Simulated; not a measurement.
# CuO2Ca2Br2Si2Se2Co2, PBE: a self-consistent calculation at fixed positions

Program: an electronic-structure code (development build), plane waves with its own PAW datasets. The cell is a stack of two films. It was generated, and needn't be a real material.

## Input

Lengths are in Å, energies in eV and positions fractional. Keys for the starting density, mixing and convergence are left out.

```yaml
crystal:
  lattice:
    - [9.962555, 0.030034, -0.047194]
    - [0.376374, 3.650588, -0.086449]
    - [-0.034715, -0.165284, 7.239073]
  atoms:
    - { symbol: Cu, position: [0.010397, 0.306971, 0.321497] }
    - { symbol: O, position: [0.024263, 0.804158, 0.325842] }
    - { symbol: O, position: [0.917616, 0.337021, 0.089155] }
    - { symbol: Ca, position: [0.236334, 0.654788, 0.454779] }
    - { symbol: Ca, position: [0.781248, 0.881567, 0.194447] }
    - { symbol: Br, position: [0.590932, 0.507451, 0.081024] }
    - { symbol: Br, position: [0.261378, 0.152791, 0.054328] }
    - { symbol: Si, position: [0.767539, 0.188555, 0.586927] }
    - { symbol: Si, position: [0.703859, 0.699147, 0.780149] }
    - { symbol: Se, position: [0.386645, 0.181287, 0.632186] }
    - { symbol: Se, position: [0.100408, 0.694581, 0.742005] }
    - { symbol: Co, position: [0.90776, 0.181927, 0.885238] }
    - { symbol: Co, position: [0.400739, 0.704408, 0.887447] }
kpoints:
  mp_grid: { grid: [2, 5, 3], shift: [0.5, 0.5, 0.0] }
magnetization:
  spin_polarized: false
scf:
  occupations: { method: fermi_dirac }
  lower_state_search: "off"
hamiltonian:
  pseudopotentials: { kind: paw }
  xc: pbe
basis:
  ecutwfc: 420
```

## Result

- Free energy: -39420.8499 eV per cell, -3032.3731 eV per atom (its zero depends on the PAW datasets)
- Energy extrapolated to zero smearing: -39420.6120 eV per cell
- Valence electrons: 139
- k-points at the start of the run: 15
- Spin: not polarised

Electrons near each atom are the smooth valence density's integral over a sphere (radii in Å: Cu 1.40, O 0.95, Ca 1.40, Br 1.40, Si 1.40, Se 1.40, Co 1.39). The spheres may overlap, only waves up to 11 Å⁻¹ are summed, and the values aren't ionic charges.

| Atom | Electrons |
|---|---|
| Cu 1 | 19.25 |
| O 2 | 5.67 |
| O 3 | 5.87 |
| Ca 4 | 8.75 |
| Ca 5 | 8.62 |
| Br 6 | 6.23 |
| Br 7 | 6.09 |
| Si 8 | 3.19 |
| Si 9 | 3.16 |
| Se 10 | 15.05 |
| Se 11 | 14.84 |
| Co 12 | 17.53 |
| Co 13 | 16.39 |

Long-wave Fourier components of the smooth valence density, as its integral over the cell times exp(-iG·r), in electrons:

| h k l | d, Å | Re | Im |
|---|---|---|---|
| 1 0 0 | 9.907 | 26.6 | -15.1 |
| 0 0 1 | 7.233 | 11.1 | 11.7 |
| 1 0 -1 | 5.855 | -20.1 | 34.8 |
| 1 0 1 | 5.829 | 11.9 | -3.76 |
| 2 0 0 | 4.953 | 19.7 | 26.2 |
| 2 0 -1 | 4.096 | 16.6 | 18.6 |
| 2 0 1 | 4.078 | -11.8 | 13.7 |
| 0 1 0 | 3.647 | -3.93 | -6.20 |
| 0 0 2 | 3.616 | -14.9 | 18.1 |
| 1 1 0 | 3.545 | 12.0 | -8.52 |
| 1 0 -2 | 3.402 | -24.0 | -25.1 |
| 1 0 2 | 3.392 | -18.1 | 19.3 |
| 0 1 -1 | 3.318 | 11.3 | 0.26 |
| 1 -1 0 | 3.311 | -15.1 | 23.1 |

This state isn't known to be the ground state.
